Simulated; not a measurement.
# Sn2Ba2Zn2, a composed functional: a self-consistent calculation at fixed positions

Program: an electronic-structure code (development build), plane waves with its own PAW datasets. The cell matches entry 1527804 of the Crystallography Open Database, at 1.000 times its volume per atom.

## Input

Lengths are in Å, energies in eV and positions fractional. Keys for the starting density, mixing and convergence are left out.

```yaml
crystal:
  lattice:
    - [4.69894409, 0.0, 0.0]
    - [-2.34947204, 4.06940158, 0.0]
    - [0.0, 0.0, 9.84288288]
  atoms:
    - { symbol: Sn, position: [0.3333, 0.6667, 0.25] }
    - { symbol: Sn, position: [0.6666, 0.3333, 0.75] }
    - { symbol: Ba, position: [0.0, 0.0, 0.0] }
    - { symbol: Ba, position: [0.0, 0.0, 0.5] }
    - { symbol: Zn, position: [0.3333, 0.6667, 0.75] }
    - { symbol: Zn, position: [0.6666, 0.3333, 0.25] }
kpoints:
  mp_grid: { grid: [5, 5, 2], shift: [0.0, 0.0, 0.0] }
magnetization:
  spin_polarized: false
scf:
  occupations: { method: gaussian, width: 0.0169 }
hamiltonian:
  pseudopotentials: { kind: paw }
  xc: { exchange: { slater: 0.75, pbe: 0.25 }, correlation: vwn5 }
basis:
  ecutwfc: 420
```

## Result

- Free energy: -30087.7522 eV per cell, -5014.6254 eV per atom (its zero depends on the PAW datasets)
- Energy extrapolated to zero smearing: -30087.7515 eV per cell
- Valence electrons: 72
- k-points at the start of the run: 18
- Spin: not polarised

Electrons near each atom are the smooth valence density's integral over a sphere (radii in Å: Sn 1.40, Ba 1.40, Zn 1.40). The spheres may overlap, only waves up to 11 Å⁻¹ are summed, and the values aren't ionic charges.

| Atom | Electrons |
|---|---|
| Sn 1 | 12.39 |
| Sn 2 | 12.39 |
| Ba 3 | 7.38 |
| Ba 4 | 7.38 |
| Zn 5 | 11.21 |
| Zn 6 | 11.21 |

Long-wave Fourier components of the smooth valence density, as the integral over the cell of the density times exp(-iG·r), in electrons:

| h k l | d, Å | Re | Im |
|---|---|---|---|
| 0 0 2 | 4.921 | -30.5 | 0.00 |
| 1 0 0 | 4.069 | -9.43 | -0.01 |
| 1 -1 0 | 4.069 | -9.43 | -0.01 |
| 0 1 0 | 4.069 | -9.42 | 0.00 |
| 1 0 1 | 3.761 | -0.62 | 0.00 |
| 1 0 -1 | 3.761 | 0.62 | 0.00 |
| 1 -1 1 | 3.761 | 0.62 | 0.00 |
| 1 -1 -1 | 3.761 | -0.62 | 0.00 |
| 0 1 1 | 3.761 | 0.62 | 0.00 |
| 0 1 -1 | 3.761 | -0.62 | 0.00 |
| 1 0 2 | 3.136 | 24.5 | 0.01 |
| 1 0 -2 | 3.136 | 24.5 | 0.01 |
| 1 -1 2 | 3.136 | 24.5 | 0.01 |
| 1 -1 -2 | 3.136 | 24.5 | 0.01 |

This state isn't known to be the ground state.
